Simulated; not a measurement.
# ZrCl, a composed functional: a self-consistent calculation at fixed positions

Program: an electronic-structure code (development build), plane waves with its own PAW datasets. The cell is a known structure type with other elements put in, at an estimated volume. It was generated, and needn't be a real material.

## Input

Lengths are in Å, energies in eV and positions fractional. Keys for the starting density, mixing and convergence are left out.

```yaml
crystal:
  lattice:
    - [0.0, 2.657527, 2.657527]
    - [2.657527, 0.0, 2.657527]
    - [2.657527, 2.657527, 0.0]
  atoms:
    - { symbol: Zr, position: [0.0, 0.0, 0.0] }
    - { symbol: Cl, position: [0.5, 0.5, 0.5] }
kpoints:
  mp_grid: { grid: [6, 6, 6], shift: [0.0, 0.0, 0.0] }
magnetization:
  spin_polarized: false
scf:
  occupations: { method: cold, width: 0.0886 }
  lower_state_search: "off"
hamiltonian:
  pseudopotentials: { kind: paw }
  xc: { exchange: slater, correlation: pbe }
basis:
  ecutwfc: 420
```

## Result

- Free energy: -5060.2537 eV per cell, -2530.1269 eV per atom (its zero depends on the PAW datasets)
- Energy extrapolated to zero smearing: -5060.2528 eV per cell
- Valence electrons: 19
- k-points at the start of the run: 16
- Spin: not polarised

Electrons near each atom are the smooth valence density's integral over a sphere (radii in Å: Zr 1.40, Cl 1.28). The spheres may overlap, only waves up to 11 Å⁻¹ are summed, and the values aren't ionic charges.

| Atom | Electrons |
|---|---|
| Zr 1 | 10.09 |
| Cl 2 | 6.38 |

Long-wave Fourier components of the smooth valence density, as its integral over the cell times exp(-iG·r), in electrons:

| h k l | d, Å | Re | Im |
|---|---|---|---|
| 0 0 1 | 3.069 | 2.57 | 0.00 |
| 0 1 0 | 3.069 | 2.57 | 0.00 |
| 1 0 0 | 3.069 | 2.57 | 0.00 |
| 1 1 1 | 3.069 | 2.57 | 0.00 |
| 0 1 1 | 2.658 | 7.78 | 0.00 |
| 1 0 1 | 2.658 | 7.78 | 0.00 |
| 1 1 0 | 2.658 | 7.78 | 0.00 |
| 1 2 1 | 1.879 | 3.87 | 0.00 |
| 2 1 1 | 1.879 | 3.87 | 0.00 |
| 0 1 -1 | 1.879 | 3.87 | 0.00 |
| 1 0 -1 | 1.879 | 3.87 | 0.00 |
| 1 1 2 | 1.879 | 3.87 | 0.00 |
| 1 -1 0 | 1.879 | 3.87 | 0.00 |
| 1 1 -1 | 1.603 | 1.34 | 0.00 |

This state isn't known to be the ground state.
